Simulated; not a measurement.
# Si2Tm2Cu2, PBE +U: a self-consistent calculation at fixed positions

Program: an electronic-structure code (development build), plane waves with its own PAW datasets. The cell is strained, with displaced atoms. It was generated, and needn't be a real material.

## Input

Lengths are in Å, energies in eV and positions fractional. Keys for the starting density, mixing and convergence are left out.

```yaml
crystal:
  lattice:
    - [4.232683, -0.023168, 0.023307]
    - [-2.136405, 3.64891, 0.040277]
    - [0.040435, 0.10403, 7.022663]
  atoms:
    - { symbol: Si, position: [0.345349, 0.682015, 0.744963] }
    - { symbol: Si, position: [0.68607, 0.329469, 0.251016] }
    - { symbol: Tm, position: [0.968198, 0.990193, 0.998125], spin: 2.0 }
    - { symbol: Tm, position: [0.018685, 0.049224, 0.521915], spin: -2.0 }
    - { symbol: Cu, position: [0.319505, 0.645697, 0.239566], spin: 1.0 }
    - { symbol: Cu, position: [0.665914, 0.355781, 0.757313], spin: -1.0 }
kpoints:
  mp_grid: { grid: [5, 5, 3], shift: [0.5, 0.5, 0.5] }
magnetization:
  spin_polarized: true
scf:
  occupations: { method: fermi_dirac }
hamiltonian:
  pseudopotentials: { kind: paw }
  xc: pbe
  hubbard:
    projectors: all-electron-ortho-atomic
    sites:
      - { species: Cu, l: d, u_eff: 3.48 }
      - { species: Tm, l: f, u_eff: 2.67 }
basis:
  ecutwfc: 420
```

## Result

- Free energy: -40346.1126 eV per cell, -6724.3521 eV per atom (its zero depends on the PAW datasets)
- Energy extrapolated to zero smearing: -40346.0170 eV per cell
- Valence electrons: 92
- k-points at the start of the run: 38
- Spin: collinear
- Total spin moment of the cell: about 0.0 μB

Electrons near each atom are the smooth valence density's integral over a sphere (radii in Å: Si 1.40, Tm 1.40, Cu 1.40). The spheres may overlap, only waves up to 11 Å⁻¹ are summed, and the values aren't ionic charges. The spin moments are the program's own, from other spheres that don't overlap.

| Atom | Electrons | Spin moment, μB |
|---|---|---|
| Si 1 | 3.48 | 0.00 |
| Si 2 | 3.40 | 0.00 |
| Tm 3 | 20.89 | 1.52 |
| Tm 4 | 20.89 | -1.51 |
| Cu 5 | 18.76 | 0.00 |
| Cu 6 | 18.81 | 0.00 |

Long-wave Fourier components of the smooth valence density, as its integral over the cell times exp(-iG·r), in electrons:

| h k l | d, Å | Re | Im |
|---|---|---|---|
| 0 0 1 | 7.020 | 2.08 | 3.16 |
| 1 -1 0 | 3.676 | 19.2 | 5.23 |
| 1 0 0 | 3.640 | 18.0 | 0.91 |
| 0 1 0 | 3.636 | 13.0 | -4.07 |
| 0 0 2 | 3.510 | -0.61 | -4.96 |
| 0 1 1 | 3.268 | 22.0 | 8.51 |
| 1 0 1 | 3.264 | -24.9 | 5.86 |
| 1 -1 -1 | 3.263 | -25.1 | -4.59 |
| 1 -1 1 | 3.250 | 24.3 | 3.29 |
| 1 0 -1 | 3.200 | 23.2 | 3.92 |
| 0 1 -1 | 3.191 | -22.1 | 3.83 |
| 0 1 2 | 2.563 | 45.3 | -6.34 |
| 1 0 2 | 2.558 | 37.2 | -1.70 |
| 1 -1 -2 | 2.545 | 35.6 | 8.15 |

This state isn't known to be the ground state. An open f shell has many self-consistent states, and a run often ends in a higher one.
